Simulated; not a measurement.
# Ti2O4, r2SCAN +U: a self-consistent calculation at fixed positions

Program: an electronic-structure code (development build), plane waves with its own PAW datasets. The cell matches entry 1530151 of the Crystallography Open Database, at 1.000 times its volume per atom.

## Input

Lengths are in Å, energies in eV and positions fractional. Keys for the starting density, mixing and convergence are left out.

```yaml
crystal:
  lattice:
    - [-1.89, 1.89, 4.755]
    - [1.89, -1.89, 4.755]
    - [1.89, 1.89, -4.755]
  atoms:
    - { symbol: Ti, position: [0.0, 0.0, 0.0] }
    - { symbol: Ti, position: [0.75, 0.25, 0.5] }
    - { symbol: O, position: [0.1775, 0.1775, 0.0] }
    - { symbol: O, position: [0.9275, 0.4275, 0.5] }
    - { symbol: O, position: [0.5725, 0.0725, 0.5] }
    - { symbol: O, position: [0.8225, 0.8225, 0.0] }
kpoints:
  mp_grid: { grid: [5, 5, 7], shift: [0.0, 0.0, 0.0] }
magnetization:
  spin_polarized: true
scf:
  occupations: { method: tetrahedron }
hamiltonian:
  pseudopotentials: { kind: paw }
  xc: r2scan
  hubbard:
    projectors: all-electron-ortho-atomic
    sites: [{ species: Ti, l: d, u_eff: 5.93 }]
    double_counting: amf
basis:
  ecutwfc: 500
```

## Result

- Free energy: -7288.3707 eV per cell, -1214.7284 eV per atom (its zero depends on the PAW datasets)
- Valence electrons: 48
- k-points at the start of the run: 54
- Spin: collinear, with every site's spin moment under 0.01 μB

Electrons near each atom are the smooth valence density's integral over a sphere (radii in Å: Ti 1.40, O 0.95). The spheres may overlap, only waves up to 11 Å⁻¹ are summed, and the values aren't ionic charges.

| Atom | Electrons |
|---|---|
| Ti 1 | 12.99 |
| Ti 2 | 12.99 |
| O 3 | 5.95 |
| O 4 | 5.95 |
| O 5 | 5.95 |
| O 6 | 5.95 |

Long-wave Fourier components of the smooth valence density, as its integral over the cell times exp(-iG·r), in electrons:

| h k l | d, Å | Re | Im |
|---|---|---|---|
| 1 0 -1 | 3.513 | 12.3 | -12.3 |
| 0 1 0 | 3.513 | 12.3 | -12.3 |
| 0 1 -1 | 3.513 | 12.3 | 12.3 |
| 1 0 0 | 3.513 | 12.3 | 12.3 |
| 2 1 -2 | 2.429 | -1.66 | -1.66 |
| 1 2 -2 | 2.429 | -1.66 | 1.66 |
| 1 2 -1 | 2.429 | -1.66 | -1.66 |
| 2 1 -1 | 2.429 | -1.66 | 1.66 |
| 2 2 -2 | 2.377 | 7.75 | 0.00 |
| 2 0 -1 | 2.330 | 2.42 | 0.00 |
| 0 2 -1 | 2.330 | 2.42 | 0.00 |
| 1 1 0 | 2.330 | 2.42 | 0.00 |
| 1 1 -2 | 2.330 | 2.42 | 0.00 |
| 1 -1 1 | 1.890 | 20.6 | 0.00 |

This state isn't known to be the ground state.
